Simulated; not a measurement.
# Se4Tl2FeHg, r2SCAN with spin-orbit coupling: a self-consistent calculation at fixed positions

Program: an electronic-structure code (development build), plane waves with its own PAW datasets. The cell is a crystal's, with a point defect. It was generated, and needn't be a real material.

## Input

Lengths are in Å, energies in eV and positions fractional. Keys for the starting density, mixing and convergence are left out.

```yaml
crystal:
  lattice:
    - [0.001039, 5.714919, 0.075505]
    - [6.174946, -2.856326, 0.139436]
    - [3.276644, -0.085577, -6.465935]
  atoms:
    - { symbol: Se, position: [0.525923, 0.05536, 0.723855] }
    - { symbol: Se, position: [0.45837, 0.928126, 0.276461] }
    - { symbol: Tl, position: [0.170526, 0.350731, 0.384808] }
    - { symbol: Tl, position: [0.845915, 0.650578, 0.621844] }
    - { symbol: Fe, position: [0.253258, 0.012765, 0.998099], spin: 4, spin_axis: [0.00018, 0.99991, 0.01321] }
    - { symbol: Hg, position: [0.752007, 0.99762, 0.016408] }
    - { symbol: Se, position: [0.15624, 0.336498, 0.938423] }
    - { symbol: Se, position: [0.838923, 0.652027, 0.08947] }
kpoints:
  mp_grid: { grid: [4, 3, 3], shift: [0.0, 0.0, 0.0] }
magnetization:
  noncollinear: true
  spin_orbit: true
scf:
  occupations: { method: fermi_dirac, width: 0.014 }
hamiltonian:
  pseudopotentials: { kind: paw_fr }
  xc: r2scan
total_charge: -1
basis:
  ecutwfc: 500
```

## Result

- Free energy: -63031.3456 eV per cell, -7878.9182 eV per atom (its zero depends on the PAW datasets)
- Energy extrapolated to zero smearing: -63031.3456 eV per cell
- Valence electrons: 127
- k-points at the start of the run: 36
- Spin: spinor wavefunctions
- Total spin moment of the cell: about (0.0, 5.0, 0.1) μB

Electrons near each atom are the smooth valence density's integral over a sphere (radii in Å: Se 1.40, Tl 1.40, Fe 1.40, Hg 1.40). The spheres may overlap, only waves up to 11 Å⁻¹ are summed, and the values aren't ionic charges. The spin moments are the program's own, under a smooth weight round each atom that overlaps its neighbours', so an atom can show some of a neighbour's spin and they needn't add up to the total.

| Atom | Electrons | Spin moment (x, y, z), μB |
|---|---|---|
| Se 1 | 15.16 | 0.00, 0.18, 0.00 |
| Se 2 | 15.32 | 0.00, 0.19, 0.01 |
| Tl 3 | 11.16 | 0.00, 0.02, 0.00 |
| Tl 4 | 11.14 | 0.00, 0.01, 0.00 |
| Fe 5 | 15.58 | 0.00, 3.38, 0.04 |
| Hg 6 | 19.16 | 0.00, 0.09, 0.00 |
| Se 7 | 15.25 | 0.00, 0.17, 0.00 |
| Se 8 | 15.15 | 0.00, 0.18, 0.00 |

Long-wave Fourier components of the smooth valence density, as its integral over the cell times exp(-iG·r), in electrons:

| h k l | d, Å | Re | Im |
|---|---|---|---|
| 0 0 1 | 6.556 | 37.3 | -3.60 |
| 0 1 1 | 5.589 | 32.4 | -1.88 |
| 0 1 0 | 5.588 | 29.5 | -0.04 |
| 1 0 0 | 5.112 | -1.60 | 1.10 |
| 1 -1 0 | 5.063 | -7.08 | 2.21 |
| 1 -1 -1 | 4.507 | 2.48 | 4.29 |
| 1 0 1 | 4.415 | 5.47 | 1.88 |
| 1 0 -1 | 3.733 | 13.0 | 2.52 |
| 1 -1 1 | 3.644 | 15.5 | 1.51 |
| 0 1 2 | 3.568 | 22.9 | -6.38 |
| 0 1 -1 | 3.568 | 8.35 | -2.45 |
| 1 -2 -1 | 3.320 | -17.7 | 1.16 |
| 1 1 1 | 3.309 | -18.5 | 0.36 |
| 0 0 2 | 3.278 | 17.5 | -4.81 |

This state isn't known to be the ground state.
